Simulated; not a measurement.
# Tm2Ge6Cr2, a composed functional: a self-consistent calculation at fixed positions

Program: an electronic-structure code (development build), plane waves with its own PAW datasets. The cell is a known structure type with other elements put in, then strained and with its atoms displaced. It was generated, and needn't be a real material.

## Input

Lengths are in Å, energies in eV and positions fractional. Keys for the starting density, mixing and convergence are left out.

```yaml
crystal:
  lattice:
    - [6.110665, -0.060967, -0.075989]
    - [-3.108131, 5.110747, -0.009241]
    - [-0.070593, -0.05067, 5.736397]
  atoms:
    - { symbol: Tm, position: [0.33296, 0.672115, 0.747317] }
    - { symbol: Tm, position: [0.671357, 0.334051, 0.263528] }
    - { symbol: Ge, position: [0.194906, 0.388914, 0.239721] }
    - { symbol: Ge, position: [0.819405, 0.207059, 0.750821] }
    - { symbol: Ge, position: [0.603119, 0.800725, 0.252086] }
    - { symbol: Ge, position: [0.824296, 0.628379, 0.729348] }
    - { symbol: Ge, position: [0.188706, 0.810245, 0.248894] }
    - { symbol: Ge, position: [0.388823, 0.19209, 0.747477] }
    - { symbol: Cr, position: [0.003471, 0.01163, 0.984066] }
    - { symbol: Cr, position: [0.995452, 0.992199, 0.502294] }
kpoints:
  mp_grid: { grid: [4, 4, 3], shift: [0.0, 0.0, 0.0] }
magnetization:
  spin_polarized: false
scf:
  occupations: { method: fermi_dirac, width: 0.0243 }
  lower_state_search: "off"
hamiltonian:
  pseudopotentials: { kind: paw }
  xc: { exchange: pbe, correlation: lda }
basis:
  ecutwfc: 420
```

## Result

- Free energy: -58774.0470 eV per cell, -5877.4047 eV per atom (its zero depends on the PAW datasets)
- Energy extrapolated to zero smearing: -58774.0211 eV per cell
- Valence electrons: 158
- k-points at the start of the run: 26
- Spin: not polarised

Electrons near each atom are the smooth valence density's integral over a sphere (radii in Å: Tm 1.40, Ge 1.40, Cr 1.40). The spheres may overlap, only waves up to 11 Å⁻¹ are summed, and the values aren't ionic charges.

| Atom | Electrons |
|---|---|
| Tm 1 | 21.00 |
| Tm 2 | 20.98 |
| Ge 3 | 13.26 |
| Ge 4 | 13.25 |
| Ge 5 | 13.23 |
| Ge 6 | 13.33 |
| Ge 7 | 13.19 |
| Ge 8 | 13.24 |
| Cr 9 | 13.67 |
| Cr 10 | 13.75 |

Long-wave Fourier components of the smooth valence density, as its integral over the cell times exp(-iG·r), in electrons:

| h k l | d, Å | Re | Im |
|---|---|---|---|
| 0 0 1 | 5.734 | -3.15 | 1.42 |
| 1 -1 0 | 5.283 | 1.53 | -0.29 |
| 1 0 0 | 5.188 | 5.30 | -0.96 |
| 0 1 0 | 5.079 | 3.06 | 0.81 |
| 1 -1 -1 | 3.909 | 4.27 | 3.35 |
| 1 0 -1 | 3.907 | -4.03 | -6.47 |
| 1 -1 1 | 3.862 | -3.32 | 4.41 |
| 0 1 -1 | 3.837 | 5.71 | -3.75 |
| 1 0 1 | 3.789 | 5.40 | -0.72 |
| 0 1 1 | 3.768 | -3.24 | 0.29 |
| 2 -1 0 | 3.054 | 36.1 | -1.72 |
| 1 -2 0 | 2.988 | 35.4 | -1.34 |
| 1 1 0 | 2.936 | 34.9 | -1.47 |
| 0 0 2 | 2.867 | -68.7 | -0.06 |

This state isn't known to be the ground state.
